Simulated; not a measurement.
# Lu2Sb2Al, PBE: a self-consistent calculation at fixed positions

Program: an electronic-structure code (development build), plane waves with its own PAW datasets. The cell is a known structure type with other elements put in, at an estimated volume. It was generated, and needn't be a real material.

## Input

Lengths are in Å, energies in eV and positions fractional. Keys for the starting density, mixing and convergence are left out.

```yaml
crystal:
  lattice:
    - [0.0, 0.0, 4.296977]
    - [4.51929, -3.040425, 2.148489]
    - [4.51929, 3.040425, -2.148489]
  atoms:
    - { symbol: Lu, position: [0.5, 0.71113, 0.71113] }
    - { symbol: Lu, position: [0.5, 0.28887, 0.28887] }
    - { symbol: Sb, position: [0.7893, 0.7107, 0.2893] }
    - { symbol: Sb, position: [0.2107, 0.2893, 0.7107] }
    - { symbol: Al, position: [0.0, 0.0, 0.0] }
kpoints:
  mp_grid: { grid: [5, 4, 4], shift: [0.5, 0.5, 0.5] }
magnetization:
  spin_polarized: false
scf:
  occupations: { method: gaussian, width: 0.0723 }
  lower_state_search: "off"
hamiltonian:
  pseudopotentials: { kind: paw }
  xc: pbe
basis:
  ecutwfc: 420
```

## Result

- Free energy: -42972.8365 eV per cell, -8594.5673 eV per atom (its zero depends on the PAW datasets)
- Energy extrapolated to zero smearing: -42972.8342 eV per cell
- Valence electrons: 83
- k-points at the start of the run: 26
- Spin: not polarised

Electrons near each atom are the smooth valence density's integral over a sphere (radii in Å: Lu 1.40, Sb 1.40, Al 1.40). The spheres may overlap, only waves up to 11 Å⁻¹ are summed, and the values aren't ionic charges.

| Atom | Electrons |
|---|---|
| Lu 1 | 22.86 |
| Lu 2 | 22.86 |
| Sb 3 | 13.42 |
| Sb 4 | 13.42 |
| Al 5 | 2.06 |

Long-wave Fourier components of the smooth valence density, as its integral over the cell times exp(-iG·r), in electrons:

| h k l | d, Å | Re | Im |
|---|---|---|---|
| 0 0 1 | 5.045 | -14.5 | 0.00 |
| 0 1 0 | 5.045 | -14.5 | 0.00 |
| 0 1 1 | 4.519 | -11.9 | 0.00 |
| 1 0 -1 | 3.881 | -10.8 | 0.00 |
| 1 1 0 | 3.881 | -10.8 | 0.00 |
| 1 0 0 | 3.509 | -31.4 | 0.00 |
| 1 1 -1 | 3.509 | -31.4 | 0.00 |
| 0 1 -1 | 3.040 | 19.2 | 0.00 |
| 1 0 -2 | 2.772 | 33.1 | 0.00 |
| 1 1 1 | 2.772 | 33.1 | 0.00 |
| 1 2 0 | 2.772 | 33.1 | 0.00 |
| 1 -1 -1 | 2.772 | 33.1 | 0.00 |
| 0 1 2 | 2.700 | 17.7 | 0.00 |
| 0 2 1 | 2.700 | 17.7 | 0.00 |

This state isn't known to be the ground state.
